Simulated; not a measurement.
# Br4Ag3, a composed functional: a self-consistent calculation at fixed positions

Program: an electronic-structure code (development build), plane waves with its own PAW datasets. The cell is a crystal's, with a point defect. It was generated, and needn't be a real material.

## Input

Lengths are in Å, energies in eV and positions fractional. Keys for the starting density, mixing and convergence are left out.

```yaml
crystal:
  lattice:
    - [-2.840504, 2.857941, 5.680494]
    - [2.851047, -2.883237, 5.698414]
    - [2.851984, 2.876798, -0.003688]
  atoms:
    - { symbol: Br, position: [0.25006, 0.265859, 0.997545] }
    - { symbol: Br, position: [0.246647, 0.735356, 0.498595] }
    - { symbol: Br, position: [0.736009, 0.232205, 0.514479] }
    - { symbol: Br, position: [0.765676, 0.754198, 0.00681] }
    - { symbol: Ag, position: [0.010925, 0.993262, 0.001855] }
    - { symbol: Ag, position: [0.003735, 0.499794, 0.47565] }
    - { symbol: Ag, position: [0.49538, 0.510317, 0.015378] }
kpoints:
  mp_grid: { grid: [3, 3, 5], shift: [0.5, 0.0, 0.0] }
magnetization:
  spin_polarized: false
scf:
  occupations: { method: fermi_dirac }
  lower_state_search: "off"
hamiltonian:
  pseudopotentials: { kind: paw }
  xc: { exchange: { b88: 0.72, rpbe: 0.28 }, correlation: pbe }
basis:
  ecutwfc: 420
```

## Result

- Free energy: -33993.2535 eV per cell, -4856.1791 eV per atom (its zero depends on the PAW datasets)
- Energy extrapolated to zero smearing: -33993.1616 eV per cell
- Valence electrons: 85
- k-points at the start of the run: 23
- Spin: not polarised

Electrons near each atom are the smooth valence density's integral over a sphere (radii in Å: Br 1.40, Ag 1.40). The spheres may overlap, only waves up to 11 Å⁻¹ are summed, and the values aren't ionic charges.

| Atom | Electrons |
|---|---|
| Br 1 | 6.03 |
| Br 2 | 6.09 |
| Br 3 | 6.01 |
| Br 4 | 6.03 |
| Ag 5 | 17.84 |
| Ag 6 | 17.88 |
| Ag 7 | 17.85 |

Long-wave Fourier components of the smooth valence density, as its integral over the cell times exp(-iG·r), in electrons:

| h k l | d, Å | Re | Im |
|---|---|---|---|
| 0 1 0 | 6.604 | -17.5 | 1.84 |
| 1 0 0 | 6.576 | 17.4 | -2.11 |
| 1 1 0 | 5.689 | 16.5 | 2.28 |
| 0 0 1 | 4.051 | 15.0 | -3.66 |
| 1 -1 0 | 4.042 | 14.7 | 0.64 |
| 0 1 -1 | 3.466 | 12.8 | -1.81 |
| 1 0 1 | 3.458 | -13.3 | -2.01 |
| 0 1 1 | 3.441 | 14.0 | 4.79 |
| 1 0 -1 | 3.440 | -12.7 | -0.06 |
| 1 2 0 | 3.440 | 14.4 | 1.36 |
| 2 1 0 | 3.428 | -14.7 | -0.60 |
| 1 1 -1 | 3.303 | 26.9 | -2.37 |
| 0 2 0 | 3.302 | 27.1 | -1.07 |
| 1 1 1 | 3.297 | 26.9 | -0.44 |

This state isn't known to be the ground state.
